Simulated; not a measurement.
# RhRe, a composed functional: a self-consistent calculation at fixed positions

Program: an electronic-structure code (development build), plane waves with its own PAW datasets. The cell is a known structure type with other elements put in, then strained and with its atoms displaced. It was generated, and needn't be a real material.

## Input

Lengths are in Å, energies in eV and positions fractional. Keys for the starting density, mixing and convergence are left out.

```yaml
crystal:
  lattice:
    - [0.070215, 2.524541, 2.571949]
    - [2.484214, 0.067525, 2.574639]
    - [2.37795, 2.420967, 0.17379]
  atoms:
    - { symbol: Rh, position: [0.978777, 0.999885, 0.974222] }
    - { symbol: Re, position: [0.472979, 0.516506, 0.511369] }
kpoints:
  mp_grid: { grid: [6, 6, 7], shift: [0.5, 0.5, 0.0] }
magnetization:
  spin_polarized: false
scf:
  occupations: { method: gaussian, width: 0.0628 }
  lower_state_search: "off"
hamiltonian:
  pseudopotentials: { kind: paw }
  xc: { exchange: r2scan, correlation: pbe }
basis:
  ecutwfc: 500
```

## Result

- Free energy: -17290.3373 eV per cell, -8645.1686 eV per atom (its zero depends on the PAW datasets)
- Energy extrapolated to zero smearing: -17290.3341 eV per cell
- Valence electrons: 32
- k-points at the start of the run: 126
- Spin: not polarised

Electrons near each atom are the smooth valence density's integral over a sphere (radii in Å: Rh 1.40, Re 1.40). The spheres may overlap, only waves up to 11 Å⁻¹ are summed, and the values aren't ionic charges.

| Atom | Electrons |
|---|---|
| Rh 1 | 17.14 |
| Re 2 | 14.12 |

Long-wave Fourier components of the smooth valence density, as its integral over the cell times exp(-iG·r), in electrons:

| h k l | d, Å | Re | Im |
|---|---|---|---|
| 1 1 1 | 2.933 | 2.02 | 3.15 |
| 0 1 0 | 2.832 | 2.50 | 0.82 |
| 1 0 0 | 2.824 | 2.48 | 0.05 |
| 0 0 1 | 2.670 | 2.32 | 2.10 |
| 1 1 0 | 2.477 | 15.2 | 1.62 |
| 1 0 1 | 2.434 | 14.6 | 3.15 |
| 0 1 1 | 2.391 | 14.5 | 0.32 |
| 2 1 1 | 1.801 | 8.69 | 2.92 |
| 1 2 1 | 1.787 | 8.82 | 1.21 |
| 1 -1 0 | 1.722 | 8.27 | 1.57 |
| 1 1 2 | 1.690 | 7.54 | 1.93 |
| 0 1 -1 | 1.678 | 7.93 | -0.88 |
| 1 0 -1 | 1.661 | 7.71 | 0.59 |
| 2 2 1 | 1.546 | 1.13 | 1.57 |

This state isn't known to be the ground state.
